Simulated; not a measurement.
# Cs4Te4Mn2, r2SCAN +U: a self-consistent calculation at fixed positions

Program: an electronic-structure code (development build), plane waves with its own PAW datasets. The cell is a slab in vacuum. It was generated, and needn't be a real material.

## Input

Lengths are in Å, energies in eV and positions fractional. Keys for the starting density, mixing and convergence are left out.

```yaml
crystal:
  lattice:
    - [9.312571, 0.0, 0.0]
    - [-2.65509, 6.723969, 0.0]
    - [0.0, 0.0, 19.700436]
  atoms:
    - { symbol: Cs, position: [0.635802, 0.319932, 0.284387] }
    - { symbol: Cs, position: [0.864804, 0.934973, 0.156145] }
    - { symbol: Cs, position: [0.768907, 0.361174, 0.024835] }
    - { symbol: Cs, position: [0.36431, 0.707732, 0.041107] }
    - { symbol: Te, position: [0.208635, 0.097651, 0.32768] }
    - { symbol: Te, position: [0.334769, 0.13877, 0.124529] }
    - { symbol: Te, position: [0.519792, 0.780492, 0.250579] }
    - { symbol: Te, position: [0.032511, 0.500354, 0.196387] }
    - { symbol: Mn, position: [0.247949, 0.38131, 0.223539], spin: -4.5 }
    - { symbol: Mn, position: [0.252395, 0.891692, 0.221458], spin: 4.5 }
kpoints:
  mp_grid: { grid: [2, 3, 1], shift: [0.5, 0.5, 0.0] }
magnetization:
  spin_polarized: true
scf:
  occupations: { method: cold, width: 0.0229 }
hamiltonian:
  pseudopotentials: { kind: paw }
  xc: r2scan
  hubbard:
    projectors: all-electron-ortho-atomic
    sites: [{ species: Mn, l: d, u_eff: 3.52 }]
basis:
  ecutwfc: 500
```

## Result

- Free energy: -58536.7935 eV per cell, -5853.6794 eV per atom (its zero depends on the PAW datasets)
- Energy extrapolated to zero smearing: -58536.7937 eV per cell
- Valence electrons: 130
- k-points at the start of the run: 3
- Spin: collinear
- Total spin moment of the cell: about 0.0 μB

Electrons near each atom are the smooth valence density's integral over a sphere (radii in Å: Cs 1.40, Te 1.40, Mn 1.40). The spheres may overlap, only waves up to 11 Å⁻¹ are summed, and the values aren't ionic charges. The spin moments are the program's own, from other spheres that don't overlap.

| Atom | Electrons | Spin moment, μB |
|---|---|---|
| Cs 1 | 6.68 | 0.00 |
| Cs 2 | 6.68 | 0.00 |
| Cs 3 | 6.66 | 0.02 |
| Cs 4 | 6.67 | 0.01 |
| Te 5 | 14.14 | -0.06 |
| Te 6 | 14.22 | -0.01 |
| Te 7 | 14.13 | -0.04 |
| Te 8 | 14.24 | 0.01 |
| Mn 9 | 13.82 | -4.44 |
| Mn 10 | 13.92 | 4.40 |

Long-wave Fourier components of the smooth valence density, as its integral over the cell times exp(-iG·r), in electrons:

| h k l | d, Å | Re | Im |
|---|---|---|---|
| 0 0 1 | 19.700 | 33.7 | -105 |
| 0 0 2 | 9.850 | -58.5 | -32.2 |
| 1 0 0 | 8.662 | -8.15 | -43.9 |
| 1 0 1 | 7.929 | -42.9 | 0.32 |
| 1 0 -1 | 7.929 | 38.0 | -9.35 |
| 0 1 0 | 6.724 | 7.31 | -7.92 |
| 1 -1 0 | 6.618 | -4.75 | -7.26 |
| 0 0 3 | 6.567 | -13.0 | 32.6 |
| 1 0 2 | 6.505 | -9.30 | 26.1 |
| 1 0 -2 | 6.505 | 10.2 | 31.2 |
| 0 1 1 | 6.364 | -9.67 | -7.81 |
| 0 1 -1 | 6.364 | -0.86 | 7.70 |
| 1 -1 1 | 6.273 | -15.1 | 0.21 |
| 1 -1 -1 | 6.273 | -7.79 | -0.13 |

This state isn't known to be the ground state.
